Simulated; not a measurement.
# SrW, HSE06: a self-consistent calculation at fixed positions

Program: an electronic-structure code (development build), plane waves with its own PAW datasets. The cell is a known structure type with other elements put in, at an estimated volume. It was generated, and needn't be a real material.

## Input

Lengths are in Å, energies in eV and positions fractional. Keys for the starting density, mixing and convergence are left out.

```yaml
crystal:
  lattice:
    - [0.0, 2.78495221, 2.78495221]
    - [2.78495221, 0.0, 2.78495221]
    - [2.78495221, 2.78495221, 0.0]
  atoms:
    - { symbol: Sr, position: [0.0, 0.0, 0.0] }
    - { symbol: W, position: [0.5, 0.5, 0.5], spin: 1.0 }
kpoints:
  mp_grid: { grid: [6, 6, 6], shift: [0, 0, 0] }
magnetization:
  spin_polarized: true
scf:
  occupations: { method: gaussian, width: 0.0231 }
hamiltonian:
  pseudopotentials: { kind: paw }
  xc: hse06
basis:
  ecutwfc: 420
```

## Result

- Free energy: -13925.5128 eV per cell, -6962.7564 eV per atom (its zero depends on the PAW datasets)
- Energy extrapolated to zero smearing: -13925.5128 eV per cell
- Valence electrons: 24
- k-points at the start of the run: 16
- Spin: collinear
- Total spin moment of the cell: about 3.8 μB

Electrons near each atom are the smooth valence density's integral over a sphere (radii in Å: Sr 1.40, W 1.40). The spheres may overlap, only waves up to 11 Å⁻¹ are summed, and the values aren't ionic charges. The spin moments are the program's own, from other spheres that don't overlap.

| Atom | Electrons | Spin moment, μB |
|---|---|---|
| Sr 1 | 8.58 | 0.23 |
| W 2 | 12.49 | 2.68 |

Long-wave Fourier components of the smooth valence density, as its integral over the cell times exp(-iG·r), in electrons:

| h k l | d, Å | Re | Im |
|---|---|---|---|
| 0 1 0 | 3.216 | -2.91 | 0.00 |
| 1 0 0 | 3.216 | -2.91 | 0.00 |
| 1 1 1 | 3.216 | -2.91 | 0.00 |
| 0 0 1 | 3.216 | -2.91 | 0.00 |
| 0 1 1 | 2.785 | 10.9 | 0.00 |
| 1 0 1 | 2.785 | 10.9 | 0.00 |
| 1 1 0 | 2.785 | 10.9 | 0.00 |
| 1 -1 0 | 1.969 | 6.08 | 0.00 |
| 1 2 1 | 1.969 | 6.08 | 0.00 |
| 2 1 1 | 1.969 | 6.08 | 0.00 |
| 0 1 -1 | 1.969 | 6.08 | 0.00 |
| 1 0 -1 | 1.969 | 6.08 | 0.00 |
| 1 1 2 | 1.969 | 6.08 | 0.00 |
| 0 2 1 | 1.679 | -1.28 | 0.00 |

This state isn't known to be the ground state.
